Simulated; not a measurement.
# F12Sb2Mn, a composed functional: a self-consistent calculation at fixed positions

Program: an electronic-structure code (development build), plane waves with its own PAW datasets. The cell matches entry 1535152 of the Crystallography Open Database, at 1.017 times its volume per atom.

## Input

Lengths are in Å, energies in eV and positions fractional. Keys for the starting density, mixing and convergence are left out.

```yaml
crystal:
  lattice:
    - [5.20281274, 0.0, 0.0]
    - [2.57355679, 4.95218663, 0.0]
    - [0.12940149, 2.7110949, 8.51087836]
  atoms:
    - { symbol: F, position: [0.958, 0.2364, 0.5706] }
    - { symbol: F, position: [0.042, 0.7636, 0.4294] }
    - { symbol: F, position: [0.975, 0.2397, 0.8626] }
    - { symbol: F, position: [0.025, 0.7603, 0.1374] }
    - { symbol: Sb, position: [0.23136, 0.99248, 0.76257] }
    - { symbol: Sb, position: [0.76864, 0.00752, 0.23743] }
    - { symbol: F, position: [0.519, 0.7717, 0.9325] }
    - { symbol: F, position: [0.481, 0.2283, 0.0675] }
    - { symbol: Mn, position: [0.5, 0.5, 0.5] }
    - { symbol: F, position: [0.4715, 0.7789, 0.631] }
    - { symbol: F, position: [0.5285, 0.2211, 0.369] }
    - { symbol: F, position: [0.05, 0.7649, 0.7903] }
    - { symbol: F, position: [0.95, 0.2351, 0.2097] }
    - { symbol: F, position: [0.4104, 0.232, 0.6904] }
    - { symbol: F, position: [0.5896, 0.768, 0.3096] }
kpoints:
  mp_grid: { grid: [4, 4, 2], shift: [0.0, 0.0, 0.5] }
magnetization:
  spin_polarized: false
scf:
  occupations: { method: cold, width: 0.0158 }
  lower_state_search: "off"
hamiltonian:
  pseudopotentials: { kind: paw }
  xc: { exchange: slater, correlation: pbe }
basis:
  ecutwfc: 420
```

## Result

- Free energy: -25779.2201 eV per cell, -1718.6147 eV per atom (its zero depends on the PAW datasets)
- Energy extrapolated to zero smearing: -25779.2197 eV per cell
- Valence electrons: 129
- k-points at the start of the run: 16
- Spin: not polarised

Electrons near each atom are the smooth valence density's integral over a sphere (radii in Å: F 0.96, Sb 1.40, Mn 1.40). The spheres may overlap, only waves up to 11 Å⁻¹ are summed, and the values aren't ionic charges.

| Atom | Electrons |
|---|---|
| F 1 | 6.68 |
| F 2 | 6.68 |
| F 3 | 6.69 |
| F 4 | 6.69 |
| Sb 5 | 14.47 |
| Sb 6 | 14.47 |
| F 7 | 6.69 |
| F 8 | 6.69 |
| Mn 9 | 14.07 |
| F 10 | 6.69 |
| F 11 | 6.69 |
| F 12 | 6.68 |
| F 13 | 6.68 |
| F 14 | 6.69 |
| F 15 | 6.69 |

Long-wave Fourier components of the smooth valence density, as the integral over the cell of the density times exp(-iG·r), in electrons:

| h k l | d, Å | Re | Im |
|---|---|---|---|
| 0 0 1 | 8.511 | -13.6 | 0.00 |
| 0 1 1 | 4.789 | 12.7 | 0.00 |
| 0 1 0 | 4.719 | 18.7 | 0.00 |
| 1 0 0 | 4.576 | -8.50 | 0.00 |
| 1 1 0 | 4.536 | 16.9 | 0.00 |
| 1 1 1 | 4.300 | 16.8 | 0.00 |
| 1 0 -1 | 4.273 | -16.1 | 0.00 |
| 0 0 2 | 4.255 | -16.0 | 0.00 |
| 1 0 1 | 3.825 | 40.5 | 0.00 |
| 0 1 2 | 3.782 | -40.5 | 0.00 |
| 1 1 -1 | 3.760 | -39.6 | 0.00 |
| 0 1 -1 | 3.680 | 13.1 | 0.00 |
| 1 1 2 | 3.387 | 12.8 | 0.00 |
| 1 0 -2 | 3.345 | -15.0 | 0.00 |

This state isn't known to be the ground state. Spin polarisation was switched off, and a magnetic state may lie much lower.
